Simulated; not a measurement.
# SbTm, HSE06: a self-consistent calculation at fixed positions

Program: an electronic-structure code (development build), plane waves with its own PAW datasets. The cell matches entry 1537608 of the Crystallography Open Database, at 0.967 times its volume per atom.

## Input

Lengths are in Å, energies in eV and positions fractional. Keys for the starting density, mixing and convergence are left out.

```yaml
crystal:
  lattice:
    - [0.0, 3.06042275, 3.06042275]
    - [3.06042275, 0.0, 3.06042275]
    - [3.06042275, 3.06042275, 0.0]
  atoms:
    - { symbol: Sb, position: [0.0, 0.0, 0.0], spin: 0.0 }
    - { symbol: Tm, position: [0.5, 0.5, 0.5], spin: 2.0 }
kpoints:
  mp_grid: { grid: [3, 3, 3], shift: [0, 0, 0] }
magnetization:
  spin_polarized: true
scf:
  occupations: { method: fermi_dirac }
hamiltonian:
  pseudopotentials: { kind: paw }
  xc: hse06
basis:
  ecutwfc: 420
```

## Result

The hybrid ran on the mesh above. Its free energy and density were then corrected to a 5×5×5 mesh, by adding the change that a PBE run showed between the two meshes.

- Free energy: -19401.7348 eV per cell, -9700.8674 eV per atom (its zero depends on the PAW datasets)
- Valence electrons: 38
- Spin: collinear
- Total spin moment of the cell: about 2.0 μB

Electrons near each atom are the smooth valence density's integral over a sphere (radii in Å: Sb 1.40, Tm 1.40). The spheres may overlap, only waves up to 11 Å⁻¹ are summed, and the values aren't ionic charges. The spin moments are the program's own, from other spheres that don't overlap.

| Atom | Electrons | Spin moment, μB |
|---|---|---|
| Sb 1 | 13.32 | -0.04 |
| Tm 2 | 20.53 | 2.02 |

Long-wave Fourier components of the smooth valence density, as its integral over the cell times exp(-iG·r), in electrons:

| h k l | d, Å | Re | Im |
|---|---|---|---|
| 0 0 1 | 3.534 | -6.77 | 0.00 |
| 0 1 0 | 3.534 | -6.76 | 0.00 |
| 1 0 0 | 3.534 | -6.76 | 0.00 |
| 1 1 1 | 3.534 | -6.77 | 0.00 |
| 0 1 1 | 3.060 | 24.7 | 0.00 |
| 1 0 1 | 3.060 | 24.7 | 0.00 |
| 1 1 0 | 3.060 | 24.7 | 0.00 |
| 0 1 -1 | 2.164 | 18.7 | 0.00 |
| 1 0 -1 | 2.164 | 18.7 | 0.00 |
| 1 1 2 | 2.164 | 18.7 | 0.00 |
| 1 2 1 | 2.164 | 18.7 | 0.00 |
| 1 -1 0 | 2.164 | 18.7 | 0.00 |
| 2 1 1 | 2.164 | 18.7 | 0.00 |
| 1 1 -1 | 1.845 | -5.34 | 0.00 |

This state isn't known to be the ground state. A hybrid can settle in a wrong state on a partly filled d or f shell, so these values are doubtful.
